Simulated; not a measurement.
# Mn6Rh2, r2SCAN: a self-consistent calculation at fixed positions

Program: an electronic-structure code (development build), plane waves with its own PAW datasets. The cell is strained, with displaced atoms. It was generated, and needn't be a real material.

## Input

Lengths are in Å, energies in eV and positions fractional. Keys for the starting density, mixing and convergence are left out.

```yaml
crystal:
  lattice:
    - [7.470305, 0.100922, 0.183692]
    - [0.050461, 3.68121, 0.045326]
    - [0.091846, 0.045326, 3.734082]
  atoms:
    - { symbol: Mn, position: [0.015517, 0.494893, 0.508247] }
    - { symbol: Mn, position: [0.488066, 0.511971, 0.485151] }
    - { symbol: Mn, position: [0.247053, 0.989865, 0.494024] }
    - { symbol: Mn, position: [0.745147, 0.024616, 0.475057] }
    - { symbol: Mn, position: [0.249458, 0.513841, 0.011447] }
    - { symbol: Mn, position: [0.756081, 0.460573, 0.04979] }
    - { symbol: Rh, position: [0.000622, 0.982512, 0.990651] }
    - { symbol: Rh, position: [0.526957, 0.996225, 0.987346] }
kpoints:
  mp_grid: { grid: [3, 5, 5], shift: [0.5, 0.0, 0.5] }
magnetization:
  spin_polarized: false
scf:
  occupations: { method: gaussian, width: 0.0585 }
  lower_state_search: "off"
hamiltonian:
  pseudopotentials: { kind: paw }
  xc: r2scan
basis:
  ecutwfc: 500
```

## Result

- Free energy: -36249.6525 eV per cell, -4531.2066 eV per atom (its zero depends on the PAW datasets)
- Energy extrapolated to zero smearing: -36249.6433 eV per cell
- Valence electrons: 124
- k-points at the start of the run: 38
- Spin: not polarised

Electrons near each atom are the smooth valence density's integral over a sphere (radii in Å: Mn 1.40, Rh 1.40). The spheres may overlap, only waves up to 11 Å⁻¹ are summed, and the values aren't ionic charges.

| Atom | Electrons |
|---|---|
| Mn 1 | 14.77 |
| Mn 2 | 14.75 |
| Mn 3 | 14.77 |
| Mn 4 | 14.90 |
| Mn 5 | 14.76 |
| Mn 6 | 14.91 |
| Rh 7 | 16.53 |
| Rh 8 | 16.51 |

Long-wave Fourier components of the smooth valence density, as the integral over the cell of the density times exp(-iG·r), in electrons:

| h k l | d, Å | Re | Im |
|---|---|---|---|
| 1 0 0 | 7.462 | 0.61 | 0.15 |
| 2 0 0 | 3.731 | 0.56 | -5.13 |
| 0 0 1 | 3.730 | 1.11 | -5.52 |
| 0 1 0 | 3.679 | 1.70 | -0.74 |
| 1 0 1 | 3.403 | 4.56 | 4.78 |
| 1 1 0 | 3.335 | 5.64 | 3.80 |
| 1 0 -1 | 3.273 | -3.01 | 2.10 |
| 1 -1 0 | 3.266 | -6.52 | 4.18 |
| 2 0 1 | 2.704 | 0.80 | 5.22 |
| 2 1 0 | 2.655 | -0.48 | -0.34 |
| 0 1 1 | 2.651 | -0.03 | 3.74 |
| 0 1 -1 | 2.589 | 1.55 | -3.08 |
| 2 -1 0 | 2.586 | -0.67 | -8.27 |
| 2 0 -1 | 2.576 | -0.64 | -7.45 |

This state isn't known to be the ground state. Spin polarisation was switched off, and a magnetic state may lie much lower.
